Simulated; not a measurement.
# KH, PBE: a self-consistent calculation at fixed positions

Program: an electronic-structure code (development build), plane waves with its own PAW datasets. The cell is a known structure type with other elements put in, then strained and with its atoms displaced. It was generated, and needn't be a real material.

## Input

Lengths are in Å, energies in eV and positions fractional. Keys for the starting density, mixing and convergence are left out.

```yaml
crystal:
  lattice:
    - [-0.038077, 2.954111, 2.883504]
    - [2.777991, -0.002577, 2.848004]
    - [2.773152, 2.913772, 0.002262]
  atoms:
    - { symbol: K, position: [0.987565, 0.017615, 0.988025], spin: 0.5 }
    - { symbol: H, position: [0.524333, 0.510294, 0.496417], spin: 0.5 }
kpoints:
  mp_grid: { grid: [5, 6, 6], shift: [0.5, 0.5, 0.0] }
magnetization:
  spin_polarized: true
scf:
  occupations: { method: fermi_dirac, width: 0.086 }
hamiltonian:
  pseudopotentials: { kind: paw }
  xc: pbe
basis:
  ecutwfc: 420
total_charge: -1.0
```

## Result

- Free energy: -1549.0546 eV per cell, -774.5273 eV per atom (its zero depends on the PAW datasets)
- Energy extrapolated to zero smearing: -1549.0380 eV per cell
- Valence electrons: 11
- k-points at the start of the run: 90
- Spin: collinear, with every site's spin moment under 0.01 μB

Electrons near each atom are the smooth valence density's integral over a sphere (radii in Å: K 1.40, H 0.66). The spheres may overlap, only waves up to 11 Å⁻¹ are summed, and the values aren't ionic charges.

| Atom | Electrons |
|---|---|
| K 1 | 8.01 |
| H 2 | 0.61 |

Long-wave Fourier components of the smooth valence density, as its integral over the cell times exp(-iG·r), in electrons:

| h k l | d, Å | Re | Im |
|---|---|---|---|
| 1 0 0 | 3.350 | 4.64 | 0.56 |
| 0 1 0 | 3.295 | 4.55 | -0.54 |
| 1 1 1 | 3.290 | 4.59 | 0.39 |
| 0 0 1 | 3.289 | 4.56 | 0.39 |
| 1 0 1 | 2.935 | 5.58 | 0.64 |
| 1 1 0 | 2.864 | 5.52 | -0.32 |
| 0 1 1 | 2.794 | 5.42 | -0.20 |
| 2 1 1 | 2.063 | 3.56 | 0.22 |
| 1 -1 0 | 2.039 | 3.47 | 0.54 |
| 0 1 -1 | 2.037 | 3.47 | -0.61 |
| 1 0 -1 | 2.012 | 3.43 | -0.07 |
| 1 1 2 | 2.009 | 3.40 | 0.28 |
| 1 2 1 | 1.989 | 3.34 | -0.31 |
| 2 0 1 | 1.773 | 1.91 | 0.62 |

This state isn't known to be the ground state.
